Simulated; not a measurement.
# Tl, PBE: a self-consistent calculation at fixed positions

Program: an electronic-structure code (development build), plane waves with its own PAW datasets. The system is an isolated atom, molecule or cluster in a periodic box.

## Input

Lengths are in Å, energies in eV and positions fractional. Keys for the starting density, mixing and convergence are left out.

```yaml
crystal:
  lattice:
    - [8.977033, 0.0, 0.0]
    - [0.0, 10.506252, 0.0]
    - [0.0, 0.0, 10.211909]
  atoms:
    - { symbol: Tl, position: [0.607565, 0.885482, 0.803306] }
kpoints:
  mp_grid: { grid: [1, 1, 1], shift: [0.0, 0.0, 0.0] }
magnetization:
  spin_polarized: false
scf:
  occupations: { method: fermi_dirac }
  lower_state_search: "off"
hamiltonian:
  pseudopotentials: { kind: paw }
  xc: pbe
basis:
  ecutwfc: 420
```

## Result

- Free energy: -11442.1819 eV per cell, -11442.1819 eV per atom (its zero depends on the PAW datasets)
- Energy extrapolated to zero smearing: -11442.0472 eV per cell
- Valence electrons: 13
- k-points at the start of the run: 1
- Spin: not polarised

Electrons near each atom are the smooth valence density's integral over a sphere (radii in Å: Tl 1.40). The spheres may overlap, only waves up to 11 Å⁻¹ are summed, and the values aren't ionic charges.

| Atom | Electrons |
|---|---|
| Tl 1 | 11.14 |

Long-wave Fourier components of the smooth valence density, as its integral over the cell times exp(-iG·r), in electrons:

| h k l | d, Å | Re | Im |
|---|---|---|---|
| 0 1 0 | 10.506 | 9.15 | 8.02 |
| 0 0 1 | 10.212 | 3.99 | 11.5 |
| 1 0 0 | 8.977 | -9.30 | 7.45 |
| 0 1 1 | 7.323 | -4.28 | 10.6 |
| 0 1 -1 | 7.323 | 9.91 | -5.63 |
| 1 1 0 | 6.825 | -11.2 | -0.49 |
| 1 -1 0 | 6.825 | -1.96 | 11.0 |
| 1 0 1 | 6.742 | -9.48 | -5.94 |
| 1 0 -1 | 6.742 | 3.74 | 10.5 |
| 1 1 1 | 5.674 | -3.03 | -10.1 |
| 1 1 -1 | 5.674 | -3.90 | 9.82 |
| 1 -1 1 | 5.674 | -10.4 | 1.68 |
| 1 -1 -1 | 5.674 | 9.22 | 5.16 |
| 0 2 0 | 5.253 | 1.34 | 10.1 |

This state isn't known to be the ground state.
